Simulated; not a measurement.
# GeS4SrLi2, a composed functional: a self-consistent calculation at fixed positions

Program: an electronic-structure code (development build), plane waves with its own PAW datasets. The cell is strained, with displaced atoms. It was generated, and needn't be a real material.

## Input

Lengths are in Å, energies in eV and positions fractional. Keys for the starting density, mixing and convergence are left out.

```yaml
crystal:
  lattice:
    - [-3.266332, 3.242082, 3.797548]
    - [3.314782, -3.259928, 3.853503]
    - [3.235188, 3.228783, -3.81261]
  atoms:
    - { symbol: Ge, position: [0.526964, 0.483736, 0.988589] }
    - { symbol: S, position: [0.145991, 0.551837, 0.013969] }
    - { symbol: S, position: [0.486275, 0.451319, 0.621648] }
    - { symbol: S, position: [0.515598, 0.116827, 0.979421] }
    - { symbol: S, position: [0.86718, 0.882086, 0.421437] }
    - { symbol: Sr, position: [0.989685, 0.003336, 0.994585] }
    - { symbol: Li, position: [0.738266, 0.240722, 0.518197] }
    - { symbol: Li, position: [0.250105, 0.766734, 0.50601] }
kpoints:
  mp_grid: { grid: [4, 4, 4], shift: [0.0, 0.5, 0.5] }
magnetization:
  spin_polarized: false
scf:
  occupations: { method: fermi_dirac }
  lower_state_search: "off"
hamiltonian:
  pseudopotentials: { kind: paw }
  xc: { exchange: r2scan, correlation: pbe }
basis:
  ecutwfc: 500
```

## Result

- Free energy: -11902.0416 eV per cell, -1487.7552 eV per atom (its zero depends on the PAW datasets)
- Energy extrapolated to zero smearing: -11902.0416 eV per cell
- Valence electrons: 54
- k-points at the start of the run: 32
- Spin: not polarised

Electrons near each atom are the smooth valence density's integral over a sphere (radii in Å: Ge 1.40, S 1.32, Sr 1.40, Li 1.40). The spheres may overlap, only waves up to 11 Å⁻¹ are summed, and the values aren't ionic charges.

| Atom | Electrons |
|---|---|
| Ge 1 | 13.42 |
| S 2 | 5.37 |
| S 3 | 5.64 |
| S 4 | 5.50 |
| S 5 | 5.42 |
| Sr 6 | 8.00 |
| Li 7 | 2.95 |
| Li 8 | 2.91 |

Long-wave Fourier components of the smooth valence density, as its integral over the cell times exp(-iG·r), in electrons:

| h k l | d, Å | Re | Im |
|---|---|---|---|
| 0 1 0 | 5.006 | -6.16 | -1.22 |
| 0 1 -1 | 4.952 | -9.03 | -0.28 |
| 1 0 -1 | 4.945 | -6.63 | 2.57 |
| 1 0 0 | 4.929 | -7.90 | 2.22 |
| 1 -1 0 | 4.625 | 14.7 | -3.47 |
| 0 0 1 | 4.581 | 15.3 | 2.53 |
| 1 1 -1 | 3.825 | 5.48 | -1.98 |
| 1 -1 -1 | 3.275 | 7.34 | -2.96 |
| 1 -1 1 | 3.235 | 9.83 | -0.73 |
| 0 2 -1 | 2.965 | 17.8 | -7.88 |
| 1 1 0 | 2.944 | 17.5 | 7.63 |
| 2 0 -1 | 2.930 | 16.2 | -10.7 |
| 1 1 -2 | 2.928 | 16.1 | 6.90 |
| 1 -2 0 | 2.751 | -3.22 | 0.53 |

This state isn't known to be the ground state.
